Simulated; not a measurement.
# GaNb4S8, a composed functional: a self-consistent calculation at fixed positions

Program: an electronic-structure code (development build), plane waves with its own PAW datasets. The cell matches entry 4100183 of the Crystallography Open Database, at 0.960 times its volume per atom.

## Input

Lengths are in Å, energies in eV and positions fractional. Keys for the starting density, mixing and convergence are left out.

```yaml
crystal:
  lattice:
    - [0.0, 4.92506978, 4.92506978]
    - [4.92506978, 0.0, 4.92506978]
    - [4.92506978, 4.92506978, 0.0]
  atoms:
    - { symbol: Ga, position: [0.0, 0.0, 0.0] }
    - { symbol: Nb, position: [0.60535, 0.60535, 0.60535] }
    - { symbol: Nb, position: [0.18395, 0.60535, 0.60535] }
    - { symbol: Nb, position: [0.60535, 0.60535, 0.18395] }
    - { symbol: Nb, position: [0.60535, 0.18395, 0.60535] }
    - { symbol: S, position: [0.36717, 0.36717, 0.36717] }
    - { symbol: S, position: [0.89849, 0.36717, 0.36717] }
    - { symbol: S, position: [0.36717, 0.36717, 0.89849] }
    - { symbol: S, position: [0.36717, 0.89849, 0.36717] }
    - { symbol: S, position: [0.86705, 0.86705, 0.86705] }
    - { symbol: S, position: [0.39885, 0.86705, 0.86705] }
    - { symbol: S, position: [0.86705, 0.86705, 0.39885] }
    - { symbol: S, position: [0.86705, 0.39885, 0.86705] }
kpoints:
  mp_grid: { grid: [3, 3, 3], shift: [0.0, 0.0, 0.0] }
magnetization:
  spin_polarized: false
scf:
  occupations: { method: fermi_dirac, width: 0.0119 }
  lower_state_search: "off"
hamiltonian:
  pseudopotentials: { kind: paw }
  xc: { exchange: r2scan, correlation: pbe }
basis:
  ecutwfc: 500
```

## Result

- Free energy: -29305.3156 eV per cell, -2254.2550 eV per atom (its zero depends on the PAW datasets)
- Energy extrapolated to zero smearing: -29305.3121 eV per cell
- Valence electrons: 113
- k-points at the start of the run: 4
- Spin: not polarised

Electrons near each atom are the smooth valence density's integral over a sphere (radii in Å: Ga 1.40, Nb 1.40, S 1.32). The spheres may overlap, only waves up to 11 Å⁻¹ are summed, and the values aren't ionic charges.

| Atom | Electrons |
|---|---|
| Ga 1 | 12.32 |
| Nb 2 | 11.55 |
| Nb 3 | 11.55 |
| Nb 4 | 11.55 |
| Nb 5 | 11.55 |
| S 6 | 5.63 |
| S 7 | 5.63 |
| S 8 | 5.63 |
| S 9 | 5.63 |
| S 10 | 5.55 |
| S 11 | 5.55 |
| S 12 | 5.55 |
| S 13 | 5.55 |

Long-wave Fourier components of the smooth valence density, as its integral over the cell times exp(-iG·r), in electrons:

| h k l | d, Å | Re | Im |
|---|---|---|---|
| 1 1 1 | 5.687 | -9.39 | -9.70 |
| 0 0 1 | 5.687 | -9.39 | 9.70 |
| 0 1 0 | 5.687 | -9.39 | 9.70 |
| 1 0 0 | 5.687 | -9.39 | 9.70 |
| 0 1 1 | 4.925 | 17.3 | 0.00 |
| 1 0 1 | 4.925 | 17.3 | 0.00 |
| 1 1 0 | 4.925 | 17.3 | 0.00 |
| 1 2 1 | 3.483 | 11.8 | 0.00 |
| 2 1 1 | 3.483 | 11.8 | 0.00 |
| 0 1 -1 | 3.483 | 11.8 | 0.00 |
| 1 0 -1 | 3.483 | 11.8 | 0.00 |
| 1 1 2 | 3.483 | 11.8 | 0.00 |
| 1 -1 0 | 3.483 | 11.8 | 0.00 |
| 1 2 2 | 2.970 | 15.5 | -9.23 |

This state isn't known to be the ground state.
